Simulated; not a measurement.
# Te2OsSc6, r2SCAN: a self-consistent calculation at fixed positions

Program: an electronic-structure code (development build), plane waves with its own PAW datasets. The cell is strained, with displaced atoms. It was generated, and needn't be a real material.

## Input

Lengths are in Å, energies in eV and positions fractional. Keys for the starting density, mixing and convergence are left out.

```yaml
crystal:
  lattice:
    - [7.357474, -0.026719, -0.106483]
    - [-3.701876, 6.525662, 0.067984]
    - [-0.053947, 0.008624, 3.768685]
  atoms:
    - { symbol: Te, position: [0.330936, 0.666217, 0.005184] }
    - { symbol: Te, position: [0.644178, 0.291651, 0.998198] }
    - { symbol: Os, position: [0.015223, 0.992025, 0.507173] }
    - { symbol: Sc, position: [0.629728, 0.008779, 0.474581] }
    - { symbol: Sc, position: [0.386143, 0.389924, 0.524889] }
    - { symbol: Sc, position: [0.993753, 0.618193, 0.481463] }
    - { symbol: Sc, position: [0.221411, 0.961532, 0.011535] }
    - { symbol: Sc, position: [0.765979, 0.751457, 0.930239] }
    - { symbol: Sc, position: [0.969309, 0.224445, 0.00105] }
kpoints:
  mp_grid: { grid: [3, 3, 5], shift: [0.5, 0.5, 0.5] }
magnetization:
  spin_polarized: false
scf:
  occupations: { method: fermi_dirac, width: 0.0371 }
  lower_state_search: "off"
hamiltonian:
  pseudopotentials: { kind: paw }
  xc: r2scan
basis:
  ecutwfc: 500
```

## Result

- Free energy: -38236.1611 eV per cell, -4248.4623 eV per atom (its zero depends on the PAW datasets)
- Energy extrapolated to zero smearing: -38236.1494 eV per cell
- Valence electrons: 114
- k-points at the start of the run: 23
- Spin: not polarised

Electrons near each atom are the smooth valence density's integral over a sphere (radii in Å: Te 1.40, Os 1.40, Sc 1.40). The spheres may overlap, only waves up to 11 Å⁻¹ are summed, and the values aren't ionic charges.

| Atom | Electrons |
|---|---|
| Te 1 | 14.39 |
| Te 2 | 14.44 |
| Os 3 | 15.23 |
| Sc 4 | 9.71 |
| Sc 5 | 9.54 |
| Sc 6 | 9.67 |
| Sc 7 | 10.03 |
| Sc 8 | 9.88 |
| Sc 9 | 9.80 |

Long-wave Fourier components of the smooth valence density, as the integral over the cell of the density times exp(-iG·r), in electrons:

| h k l | d, Å | Re | Im |
|---|---|---|---|
| 0 1 0 | 6.512 | 9.65 | 1.57 |
| 1 -1 0 | 6.424 | 2.97 | -2.01 |
| 1 0 0 | 6.385 | 6.54 | 0.46 |
| 0 0 1 | 3.768 | 10.6 | 1.99 |
| 1 -2 0 | 3.750 | 10.8 | -3.01 |
| 1 1 0 | 3.727 | 21.3 | 8.95 |
| 2 -1 0 | 3.678 | 14.4 | -6.28 |
| 1 -1 -1 | 3.289 | -13.2 | -4.43 |
| 1 0 -1 | 3.278 | -7.55 | 0.18 |
| 0 1 1 | 3.267 | -7.64 | -1.49 |
| 0 2 0 | 3.256 | -2.66 | -2.46 |
| 0 1 -1 | 3.255 | -5.14 | 0.79 |
| 1 0 1 | 3.213 | -11.6 | -0.02 |
| 2 -2 0 | 3.212 | 1.99 | -2.53 |

This state isn't known to be the ground state.
